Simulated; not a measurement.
# SHfNa3, PBEsol: a self-consistent calculation at fixed positions

Program: an electronic-structure code (development build), plane waves with its own PAW datasets. The cell is a known structure type with other elements put in, then strained and with its atoms displaced. It was generated, and needn't be a real material.

## Input

Lengths are in Å, energies in eV and positions fractional. Keys for the starting density, mixing and convergence are left out.

```yaml
crystal:
  lattice:
    - [4.746196, -0.047685, 0.028926]
    - [-0.047685, 4.677532, -0.0402]
    - [0.028926, -0.0402, 4.428612]
  atoms:
    - { symbol: S, position: [0.98117, 0.036167, 0.031334] }
    - { symbol: Hf, position: [0.515074, 0.469705, 0.473219] }
    - { symbol: Na, position: [0.455055, 0.018293, 0.996509] }
    - { symbol: Na, position: [0.030871, 0.495037, 0.028524] }
    - { symbol: Na, position: [0.975946, 0.027609, 0.492276] }
kpoints:
  mp_grid: { grid: [4, 4, 4], shift: [0.5, 0.0, 0.0] }
magnetization:
  spin_polarized: false
scf:
  occupations: { method: fermi_dirac }
  lower_state_search: "off"
hamiltonian:
  pseudopotentials: { kind: paw }
  xc: pbesol
basis:
  ecutwfc: 420
```

## Result

- Free energy: -20905.4444 eV per cell, -4181.0889 eV per atom (its zero depends on the PAW datasets)
- Energy extrapolated to zero smearing: -20905.3683 eV per cell
- Valence electrons: 59
- k-points at the start of the run: 32
- Spin: not polarised

Electrons near each atom are the smooth valence density's integral over a sphere (radii in Å: S 1.32, Hf 1.40, Na 1.40). The spheres may overlap, only waves up to 11 Å⁻¹ are summed, and the values aren't ionic charges.

| Atom | Electrons |
|---|---|
| S 1 | 5.58 |
| Hf 2 | 23.73 |
| Na 3 | 8.75 |
| Na 4 | 8.83 |
| Na 5 | 9.02 |

Long-wave Fourier components of the smooth valence density, as its integral over the cell times exp(-iG·r), in electrons:

| h k l | d, Å | Re | Im |
|---|---|---|---|
| 1 0 0 | 4.745 | -9.23 | 0.05 |
| 0 1 0 | 4.676 | -9.21 | -7.50 |
| 0 0 1 | 4.428 | -9.05 | -5.90 |
| 1 -1 0 | 3.365 | 14.2 | -3.01 |
| 1 1 0 | 3.298 | 14.6 | 1.21 |
| 1 0 1 | 3.257 | 14.3 | -4.83 |
| 0 1 -1 | 3.244 | 14.6 | -0.55 |
| 1 0 -1 | 3.218 | 13.7 | -6.29 |
| 0 1 1 | 3.188 | 12.8 | 6.25 |
| 1 -1 1 | 2.707 | -31.2 | -0.18 |
| 1 -1 -1 | 2.652 | -30.5 | 4.32 |
| 1 1 -1 | 2.650 | -32.4 | 0.76 |
| 1 1 1 | 2.640 | -31.5 | -4.01 |
| 2 0 0 | 2.373 | 32.1 | 0.29 |

This state isn't known to be the ground state.
